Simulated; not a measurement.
# Pt2Pd4, r2SCAN: a self-consistent calculation at fixed positions

Program: an electronic-structure code (development build), plane waves with its own PAW datasets. The cell is a known structure type with other elements put in, at an estimated volume. It was generated, and needn't be a real material.

## Input

Lengths are in Å, energies in eV and positions fractional. Keys for the starting density, mixing and convergence are left out.

```yaml
crystal:
  lattice:
    - [2.973685, 0.0, 0.0]
    - [0.0, 5.149939, 0.0]
    - [0.0, 0.0, 4.751648]
  atoms:
    - { symbol: Pt, position: [0.0, 0.0, 0.0] }
    - { symbol: Pt, position: [0.5, 0.5, 0.5] }
    - { symbol: Pd, position: [0.0, 0.351, 0.242] }
    - { symbol: Pd, position: [0.5, 0.149, 0.742] }
    - { symbol: Pd, position: [0.0, 0.649, 0.758] }
    - { symbol: Pd, position: [0.5, 0.851, 0.258] }
kpoints:
  mp_grid: { grid: [6, 4, 4], shift: [0.5, 0.0, 0.0] }
magnetization:
  spin_polarized: false
scf:
  occupations: { method: fermi_dirac, width: 0.0168 }
  lower_state_search: "off"
hamiltonian:
  pseudopotentials: { kind: paw }
  xc: r2scan
basis:
  ecutwfc: 500
```

## Result

- Free energy: -52988.0972 eV per cell, -8831.3495 eV per atom (its zero depends on the PAW datasets)
- Energy extrapolated to zero smearing: -52988.0946 eV per cell
- Valence electrons: 108
- k-points at the start of the run: 27
- Spin: not polarised

Electrons near each atom are the smooth valence density's integral over a sphere (radii in Å: Pt 1.40, Pd 1.40). The spheres may overlap, only waves up to 11 Å⁻¹ are summed, and the values aren't ionic charges.

| Atom | Electrons |
|---|---|
| Pt 1 | 19.90 |
| Pt 2 | 19.90 |
| Pd 3 | 19.16 |
| Pd 4 | 19.16 |
| Pd 5 | 19.16 |
| Pd 6 | 19.16 |

Long-wave Fourier components of the smooth valence density, as its integral over the cell times exp(-iG·r), in electrons:

| h k l | d, Å | Re | Im |
|---|---|---|---|
| 0 1 1 | 3.492 | 23.0 | 0.00 |
| 0 1 -1 | 3.492 | 23.0 | 0.00 |
| 1 1 0 | 2.575 | -5.61 | 0.00 |
| 1 -1 0 | 2.575 | -5.61 | 0.00 |
| 0 2 0 | 2.575 | 6.55 | 0.00 |
| 1 0 1 | 2.521 | 20.1 | 0.00 |
| 1 0 -1 | 2.521 | 20.1 | 0.00 |
| 0 0 2 | 2.376 | -20.4 | 0.00 |
| 1 1 1 | 2.264 | -28.5 | 0.00 |
| 1 1 -1 | 2.264 | 28.5 | 0.00 |
| 1 -1 1 | 2.264 | 28.5 | 0.00 |
| 1 -1 -1 | 2.264 | -28.5 | 0.00 |
| 0 2 1 | 2.264 | 33.5 | 0.00 |
| 0 2 -1 | 2.264 | -33.5 | 0.00 |

This state isn't known to be the ground state.
